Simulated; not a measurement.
# O4H8, r2SCAN: a self-consistent calculation at fixed positions

Program: an electronic-structure code (development build), plane waves with its own PAW datasets. The cell is strained, with displaced atoms. It was generated, and needn't be a real material.

## Input

Lengths are in Å, energies in eV and positions fractional. Keys for the starting density, mixing and convergence are left out.

```yaml
crystal:
  lattice:
    - [-0.000999, 4.540306, 0.000629]
    - [3.939035, -2.271019, 0.002434]
    - [-0.003919, -0.000777, -5.610106]
  atoms:
    - { symbol: O, position: [0.437616, 0.36725, 0.806295] }
    - { symbol: O, position: [0.590134, 0.650677, 0.321392] }
    - { symbol: O, position: [0.951589, 0.334523, 0.208212] }
    - { symbol: O, position: [0.024827, 0.677511, 0.689261] }
    - { symbol: H, position: [0.171155, 0.338477, 0.976928] }
    - { symbol: H, position: [0.803285, 0.656588, 0.475643] }
    - { symbol: H, position: [0.275568, 0.019766, 0.748176] }
    - { symbol: H, position: [0.703443, 0.940369, 0.300953] }
    - { symbol: H, position: [0.742994, 0.496852, 0.774275] }
    - { symbol: H, position: [0.307516, 0.515995, 0.234213] }
    - { symbol: H, position: [0.821074, 0.49493, 0.246073] }
    - { symbol: H, position: [0.235779, 0.476718, 0.717231] }
kpoints:
  mp_grid: { grid: [5, 5, 3], shift: [0.0, 0.5, 0.5] }
magnetization:
  spin_polarized: false
scf:
  occupations: { method: fermi_dirac }
  lower_state_search: "off"
hamiltonian:
  pseudopotentials: { kind: paw }
  xc: r2scan
basis:
  ecutwfc: 500
```

## Result

- Free energy: -2396.4088 eV per cell, -199.7007 eV per atom (its zero depends on the PAW datasets)
- Energy extrapolated to zero smearing: -2396.4088 eV per cell
- Valence electrons: 32
- k-points at the start of the run: 38
- Spin: not polarised

Electrons near each atom are the smooth valence density's integral over a sphere (radii in Å: O 0.95, H 0.66). The spheres may overlap, only waves up to 11 Å⁻¹ are summed, and the values aren't ionic charges.

| Atom | Electrons |
|---|---|
| O 1 | 5.68 |
| O 2 | 5.80 |
| O 3 | 5.66 |
| O 4 | 5.65 |
| H 5 | 0.44 |
| H 6 | 0.56 |
| H 7 | 0.52 |
| H 8 | 0.68 |
| H 9 | 0.78 |
| H 10 | 0.66 |
| H 11 | 0.69 |
| H 12 | 0.51 |

Long-wave Fourier components of the smooth valence density, as the integral over the cell of the density times exp(-iG·r), in electrons:

| h k l | d, Å | Re | Im |
|---|---|---|---|
| 0 0 1 | 5.610 | -1.31 | 0.00 |
| 0 1 0 | 3.938 | -13.3 | 0.69 |
| 1 -1 0 | 3.934 | 3.23 | -0.95 |
| 1 0 0 | 3.933 | 1.32 | 1.55 |
| 0 1 -1 | 3.226 | 0.80 | -6.37 |
| 1 -1 1 | 3.222 | 10.6 | 2.27 |
| 1 0 -1 | 3.222 | -7.38 | -1.44 |
| 0 1 1 | 3.221 | -0.60 | -6.39 |
| 1 -1 -1 | 3.220 | -11.4 | 0.28 |
| 1 0 1 | 3.219 | 6.84 | -2.36 |
| 0 0 2 | 2.805 | -14.3 | 1.35 |
| 0 1 -2 | 2.286 | 6.14 | 1.48 |
| 1 0 -2 | 2.285 | 0.12 | 7.89 |
| 1 -1 2 | 2.284 | -1.23 | 7.92 |

This state isn't known to be the ground state.
